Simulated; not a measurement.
# YAg4In8, a composed functional: a self-consistent calculation at fixed positions

Program: an electronic-structure code (development build), plane waves with its own PAW datasets. The cell is a known structure type with other elements put in, then strained and with its atoms displaced. It was generated, and needn't be a real material.

## Input

Lengths are in Å, energies in eV and positions fractional. Keys for the starting density, mixing and convergence are left out.

```yaml
crystal:
  lattice:
    - [0.024709, 0.009188, 5.810621]
    - [4.981186, -4.981824, 2.918531]
    - [4.895187, 4.920533, -2.876439]
  atoms:
    - { symbol: "Y", position: [0.033083, 0.044987, 0.970434] }
    - { symbol: Ag, position: [0.504153, 0.026902, 0.520955] }
    - { symbol: Ag, position: [0.476004, 0.532343, 0.995909] }
    - { symbol: Ag, position: [0.020111, 0.950026, 0.471543] }
    - { symbol: Ag, position: [0.078049, 0.486256, 0.02161] }
    - { symbol: In, position: [0.03582, 0.353281, 0.341867] }
    - { symbol: In, position: [0.316671, 0.669178, 0.332671] }
    - { symbol: In, position: [0.003866, 0.630903, 0.646772] }
    - { symbol: In, position: [0.676157, 0.363792, 0.636366] }
    - { symbol: In, position: [0.471295, 0.792649, 0.7899] }
    - { symbol: In, position: [0.266004, 0.208989, 0.782262] }
    - { symbol: In, position: [0.503838, 0.24978, 0.248874] }
    - { symbol: In, position: [0.699473, 0.804154, 0.195182] }
kpoints:
  mp_grid: { grid: [4, 3, 3], shift: [0.0, 0.5, 0.0] }
magnetization:
  spin_polarized: false
scf:
  occupations: { method: fermi_dirac }
  lower_state_search: "off"
hamiltonian:
  pseudopotentials: { kind: paw }
  xc: { exchange: r2scan, correlation: pbesol }
basis:
  ecutwfc: 500
```

## Result

- Free energy: -79282.1606 eV per cell, -6098.6277 eV per atom (its zero depends on the PAW datasets)
- Energy extrapolated to zero smearing: -79282.0865 eV per cell
- Valence electrons: 191
- k-points at the start of the run: 19
- Spin: not polarised

Electrons near each atom are the smooth valence density's integral over a sphere (radii in Å: Y 1.40, Ag 1.40, In 1.40). The spheres may overlap, only waves up to 11 Å⁻¹ are summed, and the values aren't ionic charges.

| Atom | Electrons |
|---|---|
| Y 1 | 8.78 |
| Ag 2 | 18.13 |
| Ag 3 | 18.21 |
| Ag 4 | 18.24 |
| Ag 5 | 18.31 |
| In 6 | 11.52 |
| In 7 | 11.57 |
| In 8 | 11.46 |
| In 9 | 11.51 |
| In 10 | 11.58 |
| In 11 | 11.60 |
| In 12 | 11.62 |
| In 13 | 11.55 |

Long-wave Fourier components of the smooth valence density, as its integral over the cell times exp(-iG·r), in electrons:

| h k l | d, Å | Re | Im |
|---|---|---|---|
| 0 1 0 | 7.039 | -9.94 | 1.81 |
| 0 0 1 | 6.952 | -8.06 | -2.69 |
| 1 1 0 | 5.027 | -7.49 | 5.98 |
| 1 0 0 | 5.020 | -7.39 | -18.3 |
| 1 1 -1 | 5.005 | -15.6 | -4.20 |
| 1 0 -1 | 4.989 | -7.98 | -5.80 |
| 0 1 -1 | 4.955 | -39.4 | -1.71 |
| 0 1 1 | 4.938 | -37.1 | 5.11 |
| 1 2 0 | 3.539 | 0.15 | 5.48 |
| 1 2 -1 | 3.535 | 0.78 | -10.3 |
| 1 -1 0 | 3.532 | -0.84 | 6.97 |
| 1 0 1 | 3.523 | -1.61 | -11.1 |
| 1 1 1 | 3.522 | 11.4 | -8.03 |
| 0 2 0 | 3.520 | 17.5 | 3.59 |

This state isn't known to be the ground state.
